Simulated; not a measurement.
# Ga6O2Mn2, r2SCAN: a self-consistent calculation at fixed positions

Program: an electronic-structure code (development build), plane waves with its own PAW datasets. The cell is a known structure type with other elements put in, at an estimated volume. It was generated, and needn't be a real material.

## Input

Lengths are in Å, energies in eV and positions fractional. Keys for the starting density, mixing and convergence are left out.

```yaml
crystal:
  lattice:
    - [4.26498603, 0.0, 4.26498603]
    - [0.0, 4.26498603, 0.0]
    - [4.26498603, 0.0, -4.26498603]
  atoms:
    - { symbol: Ga, position: [0.25, 0.5, 0.75] }
    - { symbol: Ga, position: [0.75, 0.5, 0.25] }
    - { symbol: Ga, position: [0.0, 0.0, 0.5] }
    - { symbol: Ga, position: [0.5, 0.0, 0.0] }
    - { symbol: Ga, position: [0.25, 0.5, 0.25] }
    - { symbol: Ga, position: [0.75, 0.5, 0.75] }
    - { symbol: O, position: [0.0, 0.5, 0.5] }
    - { symbol: O, position: [0.5, 0.5, 0.0] }
    - { symbol: Mn, position: [0.0, 0.0, 0.0], spin: 4.5 }
    - { symbol: Mn, position: [0.5, 0.0, 0.5], spin: -4.5 }
kpoints:
  mp_grid: { grid: [3, 4, 3], shift: [0.0, 0.0, 0.0] }
magnetization:
  spin_polarized: true
scf:
  occupations: { method: fermi_dirac }
hamiltonian:
  pseudopotentials: { kind: paw }
  xc: r2scan
basis:
  ecutwfc: 500
```

## Result

- Free energy: -31682.1231 eV per cell, -3168.2123 eV per atom (its zero depends on the PAW datasets)
- Energy extrapolated to zero smearing: -31682.0758 eV per cell
- Valence electrons: 120
- k-points at the start of the run: 9
- Spin: collinear
- Total spin moment of the cell: about 0.0 μB

Electrons near each atom are the smooth valence density's integral over a sphere (radii in Å: Ga 1.40, O 0.95, Mn 1.40). The spheres may overlap, only waves up to 11 Å⁻¹ are summed, and the values aren't ionic charges. The spin moments are the program's own, from other spheres that don't overlap.

| Atom | Electrons | Spin moment, μB |
|---|---|---|
| Ga 1 | 11.91 | 0.00 |
| Ga 2 | 11.91 | 0.00 |
| Ga 3 | 11.93 | 0.00 |
| Ga 4 | 11.93 | 0.00 |
| Ga 5 | 11.91 | 0.00 |
| Ga 6 | 11.91 | 0.00 |
| O 7 | 5.76 | 0.00 |
| O 8 | 5.76 | 0.00 |
| Mn 9 | 13.77 | 4.10 |
| Mn 10 | 13.77 | -4.10 |

Long-wave Fourier components of the smooth valence density, as its integral over the cell times exp(-iG·r), in electrons:

| h k l | d, Å | Re | Im |
|---|---|---|---|
| 0 1 0 | 4.265 | -6.96 | 0.00 |
| 1 0 1 | 4.265 | -7.06 | 0.00 |
| 1 0 -1 | 4.265 | -7.06 | 0.00 |
| 0 0 2 | 3.016 | 11.4 | 0.00 |
| 1 1 1 | 3.016 | 11.4 | 0.00 |
| 1 1 -1 | 3.016 | 11.4 | 0.00 |
| 1 -1 1 | 3.016 | 11.4 | 0.00 |
| 1 -1 -1 | 3.016 | 11.4 | 0.00 |
| 2 0 0 | 3.016 | 11.4 | 0.00 |
| 0 1 2 | 2.462 | 58.4 | 0.00 |
| 0 1 -2 | 2.462 | 58.4 | 0.00 |
| 2 1 0 | 2.462 | 58.4 | 0.00 |
| 2 -1 0 | 2.462 | 58.4 | 0.00 |
| 0 2 0 | 2.132 | 66.7 | 0.00 |

This state isn't known to be the ground state.
